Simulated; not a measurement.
# F6CdPt, r2SCAN: a self-consistent calculation at fixed positions

Program: an electronic-structure code (development build), plane waves with its own PAW datasets. The cell is strained, with displaced atoms. It was generated, and needn't be a real material.

## Input

Lengths are in Å, energies in eV and positions fractional. Keys for the starting density, mixing and convergence are left out.

```yaml
crystal:
  lattice:
    - [5.067097, 0.176117, 0.040483]
    - [-2.381027, 4.334171, 0.033166]
    - [-2.444153, 1.444752, 4.835665]
  atoms:
    - { symbol: F, position: [0.238643, 0.058866, 0.795667] }
    - { symbol: F, position: [0.904236, 0.367473, 0.812714] }
    - { symbol: F, position: [0.601896, 0.759695, 0.72287] }
    - { symbol: F, position: [0.765862, 0.961673, 0.222933] }
    - { symbol: F, position: [0.096699, 0.639111, 0.216125] }
    - { symbol: F, position: [0.394088, 0.313327, 0.248209] }
    - { symbol: Cd, position: [0.507701, 0.495971, 0.475763] }
    - { symbol: Pt, position: [0.990881, 0.00699, 0.991937] }
kpoints:
  mp_grid: { grid: [4, 4, 4], shift: [0.5, 0.5, 0.0] }
magnetization:
  spin_polarized: false
scf:
  occupations: { method: fermi_dirac }
  lower_state_search: "off"
hamiltonian:
  pseudopotentials: { kind: paw }
  xc: r2scan
basis:
  ecutwfc: 500
```

## Result

- Free energy: -25657.0275 eV per cell, -3207.1284 eV per atom (its zero depends on the PAW datasets)
- Energy extrapolated to zero smearing: -25657.0203 eV per cell
- Valence electrons: 80
- k-points at the start of the run: 32
- Spin: not polarised

Electrons near each atom are the smooth valence density's integral over a sphere (radii in Å: F 0.96, Cd 1.40, Pt 1.40). The spheres may overlap, only waves up to 11 Å⁻¹ are summed, and the values aren't ionic charges.

| Atom | Electrons |
|---|---|
| F 1 | 6.77 |
| F 2 | 6.88 |
| F 3 | 6.67 |
| F 4 | 6.74 |
| F 5 | 6.81 |
| F 6 | 6.96 |
| Cd 7 | 19.71 |
| Pt 8 | 17.73 |

Long-wave Fourier components of the smooth valence density, as the integral over the cell of the density times exp(-iG·r), in electrons:

| h k l | d, Å | Re | Im |
|---|---|---|---|
| 0 0 1 | 4.837 | 3.45 | -2.44 |
| 1 0 0 | 4.351 | -1.10 | 1.38 |
| 0 1 0 | 4.195 | -0.94 | -1.08 |
| 1 -1 -1 | 4.089 | -5.34 | 4.13 |
| 0 1 1 | 3.810 | 28.3 | 2.94 |
| 1 0 -1 | 3.797 | 33.4 | -3.24 |
| 1 -1 0 | 3.678 | 28.6 | 2.25 |
| 1 0 1 | 2.866 | 24.7 | 1.38 |
| 0 1 -1 | 2.771 | 21.8 | -6.47 |
| 1 -1 -2 | 2.761 | 14.8 | -4.61 |
| 1 1 0 | 2.623 | 13.7 | 1.10 |
| 2 -1 -1 | 2.529 | 7.84 | -3.54 |
| 1 -2 -1 | 2.470 | -0.44 | -7.12 |
| 0 1 2 | 2.451 | 3.07 | -3.99 |

This state isn't known to be the ground state.
